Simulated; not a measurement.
# F6NaHRb2, PBE: a self-consistent calculation at fixed positions

Program: an electronic-structure code (development build), plane waves with its own PAW datasets. The cell is a known structure type with other elements put in, at an estimated volume. It was generated, and needn't be a real material.

## Input

Lengths are in Å, energies in eV and positions fractional. Keys for the starting density, mixing and convergence are left out.

```yaml
crystal:
  lattice:
    - [0.0, 4.192001, 4.192001]
    - [4.192001, 0.0, 4.192001]
    - [4.192001, 4.192001, 0.0]
  atoms:
    - { symbol: F, position: [0.77, 0.23, 0.23] }
    - { symbol: F, position: [0.23, 0.77, 0.23] }
    - { symbol: F, position: [0.23, 0.77, 0.77] }
    - { symbol: F, position: [0.77, 0.23, 0.77] }
    - { symbol: F, position: [0.23, 0.23, 0.77] }
    - { symbol: F, position: [0.77, 0.77, 0.23] }
    - { symbol: Na, position: [0.5, 0.5, 0.5] }
    - { symbol: H, position: [0.0, 0.0, 0.0] }
    - { symbol: Rb, position: [0.25, 0.25, 0.25] }
    - { symbol: Rb, position: [0.75, 0.75, 0.75] }
kpoints:
  mp_grid: { grid: [4, 4, 4], shift: [0.0, 0.0, 0.0] }
magnetization:
  spin_polarized: false
scf:
  occupations: { method: fermi_dirac }
  lower_state_search: "off"
hamiltonian:
  pseudopotentials: { kind: paw }
  xc: pbe
basis:
  ecutwfc: 420
```

## Result

- Free energy: -12886.4792 eV per cell, -1288.6479 eV per atom (its zero depends on the PAW datasets)
- Energy extrapolated to zero smearing: -12886.2284 eV per cell
- Valence electrons: 70
- k-points at the start of the run: 8
- Spin: not polarised

Electrons near each atom are the smooth valence density's integral over a sphere (radii in Å: F 0.96, Na 1.40, H 0.66, Rb 1.40). The spheres may overlap, only waves up to 11 Å⁻¹ are summed, and the values aren't ionic charges.

| Atom | Electrons |
|---|---|
| F 1 | 6.54 |
| F 2 | 6.54 |
| F 3 | 6.54 |
| F 4 | 6.54 |
| F 5 | 6.54 |
| F 6 | 6.54 |
| Na 7 | 8.49 |
| H 8 | 0.25 |
| Rb 9 | 7.47 |
| Rb 10 | 7.47 |

Long-wave Fourier components of the smooth valence density, as its integral over the cell times exp(-iG·r), in electrons:

| h k l | d, Å | Re | Im |
|---|---|---|---|
| 0 0 1 | 4.840 | -2.24 | 0.00 |
| 0 1 0 | 4.840 | -2.24 | 0.00 |
| 1 0 0 | 4.840 | -2.24 | 0.00 |
| 1 1 1 | 4.840 | -2.24 | 0.00 |
| 0 1 1 | 4.192 | 9.20 | 0.00 |
| 1 0 1 | 4.192 | 9.20 | 0.00 |
| 1 1 0 | 4.192 | 9.20 | 0.00 |
| 1 2 1 | 2.964 | 5.06 | 0.00 |
| 2 1 1 | 2.964 | 5.06 | 0.00 |
| 0 1 -1 | 2.964 | 5.06 | 0.00 |
| 1 0 -1 | 2.964 | 5.06 | 0.00 |
| 1 1 2 | 2.964 | 5.06 | 0.00 |
| 1 -1 0 | 2.964 | 5.06 | 0.00 |
| 0 1 2 | 2.528 | -7.07 | 0.00 |

This state isn't known to be the ground state.
